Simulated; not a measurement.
# Nd2Zn6Ge3, r2SCAN: a self-consistent calculation at fixed positions

Program: an electronic-structure code (development build), plane waves with its own PAW datasets. The cell is a known structure type with other elements put in, at an estimated volume. It was generated, and needn't be a real material.

## Input

Lengths are in Å, energies in eV and positions fractional. Keys for the starting density, mixing and convergence are left out.

```yaml
crystal:
  lattice:
    - [3.841649, 6.653932, 0.0]
    - [-3.841649, 6.653932, 0.0]
    - [0.0, 0.0, 4.076937]
  atoms:
    - { symbol: Nd, position: [0.3333, 0.3334, 0.0] }
    - { symbol: Nd, position: [0.6667, 0.6666, 0.0] }
    - { symbol: Zn, position: [0.7128, 0.2872, 0.5] }
    - { symbol: Zn, position: [0.2872, 0.0, 0.5] }
    - { symbol: Zn, position: [0.0, 0.7128, 0.5] }
    - { symbol: Ge, position: [0.3871, 0.6129, 0.5] }
    - { symbol: Ge, position: [0.6129, 0.0, 0.5] }
    - { symbol: Ge, position: [0.0, 0.3871, 0.5] }
    - { symbol: Zn, position: [0.1916, 0.8084, 0.0] }
    - { symbol: Zn, position: [0.8084, 0.0, 0.0] }
    - { symbol: Zn, position: [0.0, 0.1916, 0.0] }
kpoints:
  mp_grid: { grid: [3, 3, 5], shift: [0.0, 0.0, 0.5] }
magnetization:
  spin_polarized: false
scf:
  occupations: { method: fermi_dirac }
  lower_state_search: standard
hamiltonian:
  pseudopotentials: { kind: paw }
  xc: r2scan
basis:
  ecutwfc: 500
```

## Result

- Free energy: -47552.7120 eV per cell, -4322.9738 eV per atom (its zero depends on the PAW datasets)
- Energy extrapolated to zero smearing: -47552.3436 eV per cell
- Valence electrons: 142
- k-points at the start of the run: 23 (the crystal's symmetry wasn't imposed)
- Spin: not polarised

Electrons near each atom are the smooth valence density's integral over a sphere (radii in Å: Nd 1.40, Zn 1.40, Ge 1.40). The spheres may overlap, only waves up to 11 Å⁻¹ are summed, and the values aren't ionic charges.

| Atom | Electrons |
|---|---|
| Nd 1 | 11.53 |
| Nd 2 | 11.53 |
| Zn 3 | 11.25 |
| Zn 4 | 11.25 |
| Zn 5 | 11.25 |
| Ge 6 | 13.18 |
| Ge 7 | 13.18 |
| Ge 8 | 13.18 |
| Zn 9 | 11.44 |
| Zn 10 | 11.44 |
| Zn 11 | 11.44 |

Long-wave Fourier components of the smooth valence density, as its integral over the cell times exp(-iG·r), in electrons:

| h k l | d, Å | Re | Im |
|---|---|---|---|
| 1 1 0 | 6.654 | 6.54 | 0.00 |
| 0 1 0 | 6.654 | 6.53 | 0.00 |
| 1 0 0 | 6.654 | 6.54 | 0.00 |
| 0 0 1 | 4.077 | -15.9 | 0.00 |
| 1 2 0 | 3.842 | -11.2 | 13.8 |
| 2 1 0 | 3.842 | -11.2 | -13.8 |
| 1 -1 0 | 3.842 | -11.2 | 13.8 |
| 1 1 1 | 3.476 | 8.60 | 0.00 |
| 1 1 -1 | 3.476 | 8.60 | 0.00 |
| 0 1 1 | 3.476 | 8.59 | 0.00 |
| 0 1 -1 | 3.476 | 8.59 | 0.00 |
| 1 0 1 | 3.476 | 8.60 | 0.00 |
| 1 0 -1 | 3.476 | 8.60 | 0.00 |
| 2 2 0 | 3.327 | -5.28 | 0.00 |

This state isn't known to be the ground state.
